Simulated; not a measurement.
# RuC, PBE: a self-consistent calculation at fixed positions

Program: an electronic-structure code (development build), plane waves with its own PAW datasets. The cell is a known structure type with other elements put in, at an estimated volume. It was generated, and needn't be a real material.

## Input

Lengths are in Å, energies in eV and positions fractional. Keys for the starting density, mixing and convergence are left out.

```yaml
crystal:
  lattice:
    - [2.606488, 0.0, 0.0]
    - [0.0, 2.606488, 0.0]
    - [0.0, 0.0, 2.606488]
  atoms:
    - { symbol: Ru, position: [0.5, 0.5, 0.5] }
    - { symbol: C, position: [0.0, 0.0, 0.0] }
kpoints:
  mp_grid: { grid: [7, 7, 7], shift: [0.0, 0.0, 0.0] }
magnetization:
  spin_polarized: false
scf:
  occupations: { method: fermi_dirac }
  lower_state_search: "off"
hamiltonian:
  pseudopotentials: { kind: paw }
  xc: pbe
basis:
  ecutwfc: 420
```

## Result

- Free energy: -6127.2643 eV per cell, -3063.6322 eV per atom (its zero depends on the PAW datasets)
- Energy extrapolated to zero smearing: -6127.2475 eV per cell
- Valence electrons: 20
- k-points at the start of the run: 20
- Spin: not polarised

Electrons near each atom are the smooth valence density's integral over a sphere (radii in Å: Ru 1.40, C 1.06). The spheres may overlap, only waves up to 11 Å⁻¹ are summed, and the values aren't ionic charges.

| Atom | Electrons |
|---|---|
| Ru 1 | 15.88 |
| C 2 | 3.84 |

Long-wave Fourier components of the smooth valence density, as its integral over the cell times exp(-iG·r), in electrons:

| h k l | d, Å | Re | Im |
|---|---|---|---|
| 0 0 1 | 2.607 | -6.42 | 0.00 |
| 0 1 0 | 2.607 | -6.42 | 0.00 |
| 1 0 0 | 2.607 | -6.42 | 0.00 |
| 0 1 1 | 1.843 | 5.90 | 0.00 |
| 0 1 -1 | 1.843 | 5.90 | 0.00 |
| 1 0 1 | 1.843 | 5.90 | 0.00 |
| 1 0 -1 | 1.843 | 5.90 | 0.00 |
| 1 1 0 | 1.843 | 5.90 | 0.00 |
| 1 -1 0 | 1.843 | 5.90 | 0.00 |
| 1 1 1 | 1.505 | -2.70 | 0.00 |
| 1 1 -1 | 1.505 | -2.70 | 0.00 |
| 1 -1 1 | 1.505 | -2.70 | 0.00 |
| 1 -1 -1 | 1.505 | -2.70 | 0.00 |
| 0 0 2 | 1.303 | 2.13 | 0.00 |

This state isn't known to be the ground state.
